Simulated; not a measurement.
# O6Bi2U, PBE: a self-consistent calculation at fixed positions

Program: an electronic-structure code (development build), plane waves with its own PAW datasets. The cell matches entry 2106538 of the Crystallography Open Database, at 1.037 times its volume per atom.

## Input

Lengths are in Å, energies in eV and positions fractional. Keys for the starting density, mixing and convergence are left out.

```yaml
crystal:
  lattice:
    - [2.046882, 3.545301, 0.0]
    - [-2.046882, 3.545301, 0.0]
    - [0.0, 0.0, 10.019349]
  atoms:
    - { symbol: O, position: [0.6667, 0.6666, 0.66] }
    - { symbol: O, position: [0.3333, 0.3334, 0.34] }
    - { symbol: O, position: [0.6667, 0.6666, 0.94] }
    - { symbol: O, position: [0.3333, 0.3334, 0.06] }
    - { symbol: Bi, position: [0.6667, 0.6666, 0.357] }
    - { symbol: Bi, position: [0.3333, 0.3334, 0.643] }
    - { symbol: O, position: [0.0, 0.0, 0.21] }
    - { symbol: O, position: [0.0, 0.0, 0.79] }
    - { symbol: U, position: [0.0, 0.0, 0.0] }
kpoints:
  mp_grid: { grid: [5, 5, 2], shift: [0.0, 0.0, 0.5] }
magnetization:
  spin_polarized: false
scf:
  occupations: { method: fermi_dirac }
  lower_state_search: "off"
hamiltonian:
  pseudopotentials: { kind: paw }
  xc: pbe
basis:
  ecutwfc: 420
```

## Result

- Free energy: -42287.4239 eV per cell, -4698.6027 eV per atom (its zero depends on the PAW datasets)
- Energy extrapolated to zero smearing: -42287.4223 eV per cell
- Valence electrons: 80
- k-points at the start of the run: 15
- Spin: not polarised

Electrons near each atom are the smooth valence density's integral over a sphere (radii in Å: O 0.95, Bi 1.40, U 1.40). The spheres may overlap, only waves up to 11 Å⁻¹ are summed, and the values aren't ionic charges.

| Atom | Electrons |
|---|---|
| O 1 | 5.51 |
| O 2 | 5.51 |
| O 3 | 5.54 |
| O 4 | 5.54 |
| Bi 5 | 12.49 |
| Bi 6 | 12.49 |
| O 7 | 5.56 |
| O 8 | 5.56 |
| U 9 | 10.88 |

Long-wave Fourier components of the smooth valence density, as the integral over the cell of the density times exp(-iG·r), in electrons:

| h k l | d, Å | Re | Im |
|---|---|---|---|
| 0 0 1 | 10.019 | 3.00 | 0.00 |
| 0 0 2 | 5.010 | -1.93 | 0.00 |
| 0 1 0 | 3.545 | -2.40 | 0.00 |
| 1 0 0 | 3.545 | -2.38 | 0.00 |
| 1 1 0 | 3.545 | -2.38 | 0.00 |
| 0 1 1 | 3.342 | 13.9 | 0.00 |
| 0 1 -1 | 3.342 | 10.7 | 0.00 |
| 1 0 1 | 3.342 | 13.8 | 0.00 |
| 1 0 -1 | 3.342 | 10.7 | 0.00 |
| 1 1 1 | 3.342 | 10.7 | 0.00 |
| 1 1 -1 | 3.342 | 13.8 | 0.00 |
| 0 0 3 | 3.340 | 28.9 | 0.00 |
| 0 1 2 | 2.894 | -13.5 | 0.00 |
| 0 1 -2 | 2.894 | 8.67 | 0.00 |

This state isn't known to be the ground state.
